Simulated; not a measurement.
# Pt7Sb4Ca3, PBE: a self-consistent calculation at fixed positions

Program: an electronic-structure code (development build), plane waves with its own PAW datasets. The cell is a known structure type with other elements put in, then strained and with its atoms displaced. It was generated, and needn't be a real material.

## Input

Lengths are in Å, energies in eV and positions fractional. Keys for the starting density, mixing and convergence are left out.

```yaml
crystal:
  lattice:
    - [-0.008844, 4.0968, 0.037754]
    - [7.810883, -2.065374, -0.03236]
    - [-1.646111, 1.980877, -7.631682]
  atoms:
    - { symbol: Pt, position: [0.081611, 0.694297, 0.666819] }
    - { symbol: Pt, position: [0.98334, 0.251626, 0.304017] }
    - { symbol: Sb, position: [0.121465, 0.299379, 0.975491] }
    - { symbol: Sb, position: [0.799911, 0.642029, 0.028255] }
    - { symbol: Pt, position: [0.337148, 0.613677, 0.848395] }
    - { symbol: Pt, position: [0.597667, 0.386044, 0.141859] }
    - { symbol: Ca, position: [0.171881, 0.622094, 0.293015] }
    - { symbol: Ca, position: [0.852972, 0.310004, 0.670748] }
    - { symbol: Pt, position: [0.5644, 0.452237, 0.444394] }
    - { symbol: Ca, position: [0.524146, 0.967876, 0.998675] }
    - { symbol: Sb, position: [0.35867, 0.093684, 0.378457] }
    - { symbol: Sb, position: [0.67859, 0.843047, 0.570336] }
    - { symbol: Pt, position: [0.171611, 0.087206, 0.751635] }
    - { symbol: Pt, position: [0.855139, 0.903557, 0.226522] }
kpoints:
  mp_grid: { grid: [5, 3, 3], shift: [0.0, 0.0, 0.0] }
magnetization:
  spin_polarized: false
scf:
  occupations: { method: fermi_dirac }
  lower_state_search: "off"
hamiltonian:
  pseudopotentials: { kind: paw }
  xc: pbe
basis:
  ecutwfc: 420
```

## Result

- Free energy: -119049.9196 eV per cell, -8503.5657 eV per atom (its zero depends on the PAW datasets)
- Energy extrapolated to zero smearing: -119049.8262 eV per cell
- Valence electrons: 216
- k-points at the start of the run: 23
- Spin: not polarised

Electrons near each atom are the smooth valence density's integral over a sphere (radii in Å: Pt 1.40, Sb 1.40, Ca 1.40). The spheres may overlap, only waves up to 11 Å⁻¹ are summed, and the values aren't ionic charges.

| Atom | Electrons |
|---|---|
| Pt 1 | 17.42 |
| Pt 2 | 17.53 |
| Sb 3 | 14.05 |
| Sb 4 | 14.04 |
| Pt 5 | 17.58 |
| Pt 6 | 17.87 |
| Ca 7 | 8.89 |
| Ca 8 | 8.73 |
| Pt 9 | 17.35 |
| Ca 10 | 8.72 |
| Sb 11 | 13.54 |
| Sb 12 | 13.35 |
| Pt 13 | 17.45 |
| Pt 14 | 17.50 |

Long-wave Fourier components of the smooth valence density, as its integral over the cell times exp(-iG·r), in electrons:

| h k l | d, Å | Re | Im |
|---|---|---|---|
| 0 0 1 | 7.652 | 0.22 | -10.7 |
| 0 1 0 | 7.635 | -13.8 | -3.95 |
| 0 1 -1 | 6.074 | 12.0 | -0.41 |
| 0 1 1 | 4.917 | -30.0 | 0.50 |
| 1 0 0 | 3.891 | 9.55 | -0.27 |
| 1 -1 1 | 3.872 | -3.53 | -3.88 |
| 0 0 2 | 3.826 | -14.9 | 1.18 |
| 0 2 0 | 3.818 | -7.36 | -3.89 |
| 1 -1 0 | 3.804 | 18.7 | -1.02 |
| 1 0 1 | 3.759 | 29.8 | 3.97 |
| 0 1 -2 | 3.748 | -34.1 | 5.46 |
| 0 2 -1 | 3.741 | -29.1 | 4.44 |
| 1 0 -1 | 3.237 | -23.0 | -7.88 |
| 1 -2 1 | 3.212 | -10.3 | 10.4 |

This state isn't known to be the ground state.
